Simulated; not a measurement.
# Cl4S4Hg6, PBE: a self-consistent calculation at fixed positions

Program: an electronic-structure code (development build), plane waves with its own PAW datasets. The cell is strained, with displaced atoms. It was generated, and needn't be a real material.

## Input

Lengths are in Å, energies in eV and positions fractional. Keys for the starting density, mixing and convergence are left out.

```yaml
crystal:
  lattice:
    - [-4.391471, 4.387591, 4.382357]
    - [4.380294, -4.386273, 4.369862]
    - [4.391093, 4.385895, -4.381039]
  atoms:
    - { symbol: Cl, position: [0.05066, 0.041628, 0.052588] }
    - { symbol: Cl, position: [0.504221, 0.010605, 0.457248] }
    - { symbol: Cl, position: [0.449625, 0.492286, 0.994059] }
    - { symbol: Cl, position: [0.991377, 0.462926, 0.494384] }
    - { symbol: S, position: [0.538028, 0.545672, 0.537563] }
    - { symbol: S, position: [0.48883, 0.006577, 0.957555] }
    - { symbol: S, position: [0.947974, 0.486674, 0.995557] }
    - { symbol: S, position: [0.00459, 0.961519, 0.502972] }
    - { symbol: Hg, position: [0.276578, 0.573139, 0.325024] }
    - { symbol: Hg, position: [0.760762, 0.965797, 0.199496] }
    - { symbol: Hg, position: [0.287868, 0.232842, 0.534895] }
    - { symbol: Hg, position: [0.199208, 0.742917, 0.947647] }
    - { symbol: Hg, position: [0.539413, 0.298902, 0.248274] }
    - { symbol: Hg, position: [0.953143, 0.200418, 0.759448] }
kpoints:
  mp_grid: { grid: [3, 3, 3], shift: [0.5, 0.0, 0.5] }
magnetization:
  spin_polarized: false
scf:
  occupations: { method: fermi_dirac }
  lower_state_search: "off"
hamiltonian:
  pseudopotentials: { kind: paw }
  xc: pbe
basis:
  ecutwfc: 420
```

## Result

- Free energy: -90811.3661 eV per cell, -6486.5261 eV per atom (its zero depends on the PAW datasets)
- Energy extrapolated to zero smearing: -90811.3661 eV per cell
- Valence electrons: 172
- k-points at the start of the run: 14
- Spin: not polarised

Electrons near each atom are the smooth valence density's integral over a sphere (radii in Å: Cl 1.28, S 1.32, Hg 1.40). The spheres may overlap, only waves up to 11 Å⁻¹ are summed, and the values aren't ionic charges.

| Atom | Electrons |
|---|---|
| Cl 1 | 6.21 |
| Cl 2 | 6.21 |
| Cl 3 | 6.19 |
| Cl 4 | 6.19 |
| S 5 | 5.50 |
| S 6 | 5.40 |
| S 7 | 5.34 |
| S 8 | 5.42 |
| Hg 9 | 18.66 |
| Hg 10 | 18.56 |
| Hg 11 | 18.65 |
| Hg 12 | 18.60 |
| Hg 13 | 18.66 |
| Hg 14 | 18.64 |

Long-wave Fourier components of the smooth valence density, as its integral over the cell times exp(-iG·r), in electrons:

| h k l | d, Å | Re | Im |
|---|---|---|---|
| 1 0 -1 | 6.203 | 2.04 | -22.7 |
| 1 -1 0 | 6.203 | 0.66 | 22.3 |
| 0 0 1 | 6.203 | -1.91 | -23.8 |
| 1 0 0 | 6.197 | -0.69 | -25.2 |
| 0 1 -1 | 6.195 | 1.73 | 21.8 |
| 0 1 0 | 6.188 | 2.56 | -23.6 |
| 1 -1 1 | 4.387 | -22.3 | -2.91 |
| 1 -1 -1 | 4.386 | -20.0 | 2.21 |
| 1 1 -1 | 4.376 | -21.2 | 5.26 |
| 2 -1 -1 | 3.583 | -14.5 | 32.0 |
| 1 0 -2 | 3.583 | -19.3 | -33.1 |
| 2 -1 0 | 3.582 | -15.3 | 29.1 |
| 0 1 -2 | 3.581 | 12.0 | 35.1 |
| 2 0 -1 | 3.579 | 10.0 | -28.9 |

This state isn't known to be the ground state.
